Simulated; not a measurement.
# ScNi, r2SCAN: a self-consistent calculation at fixed positions

Program: an electronic-structure code (development build), plane waves with its own PAW datasets. The cell is a known structure type with other elements put in, at an estimated volume. It was generated, and needn't be a real material.

## Input

Lengths are in Å, energies in eV and positions fractional. Keys for the starting density, mixing and convergence are left out.

```yaml
crystal:
  lattice:
    - [3.087442, 0.0, 0.0]
    - [0.0, 3.087442, 0.0]
    - [0.0, 0.0, 3.087442]
  atoms:
    - { symbol: Sc, position: [0.5, 0.5, 0.5] }
    - { symbol: Ni, position: [0.0, 0.0, 0.0] }
kpoints:
  mp_grid: { grid: [6, 6, 6], shift: [0.5, 0.5, 0.5] }
magnetization:
  spin_polarized: false
scf:
  occupations: { method: cold, width: 0.0127 }
  lower_state_search: "off"
hamiltonian:
  pseudopotentials: { kind: paw }
  xc: r2scan
basis:
  ecutwfc: 500
```

## Result

- Free energy: -7986.6992 eV per cell, -3993.3496 eV per atom (its zero depends on the PAW datasets)
- Energy extrapolated to zero smearing: -7986.6992 eV per cell
- Valence electrons: 29
- k-points at the start of the run: 10
- Spin: not polarised

Electrons near each atom are the smooth valence density's integral over a sphere (radii in Å: Sc 1.40, Ni 1.38). The spheres may overlap, only waves up to 11 Å⁻¹ are summed, and the values aren't ionic charges.

| Atom | Electrons |
|---|---|
| Sc 1 | 9.68 |
| Ni 2 | 17.86 |

Long-wave Fourier components of the smooth valence density, as its integral over the cell times exp(-iG·r), in electrons:

| h k l | d, Å | Re | Im |
|---|---|---|---|
| 0 0 1 | 3.087 | 7.39 | 0.00 |
| 0 1 0 | 3.087 | 7.39 | 0.00 |
| 1 0 0 | 3.087 | 7.39 | 0.00 |
| 0 1 1 | 2.183 | 15.7 | 0.00 |
| 0 1 -1 | 2.183 | 15.7 | 0.00 |
| 1 0 1 | 2.183 | 15.7 | 0.00 |
| 1 0 -1 | 2.183 | 15.7 | 0.00 |
| 1 1 0 | 2.183 | 15.7 | 0.00 |
| 1 -1 0 | 2.183 | 15.7 | 0.00 |
| 1 1 1 | 1.782 | 5.94 | 0.00 |
| 1 1 -1 | 1.782 | 5.94 | 0.00 |
| 1 -1 1 | 1.782 | 5.94 | 0.00 |
| 1 -1 -1 | 1.782 | 5.94 | 0.00 |
| 0 0 2 | 1.544 | 10.6 | 0.00 |

This state isn't known to be the ground state.
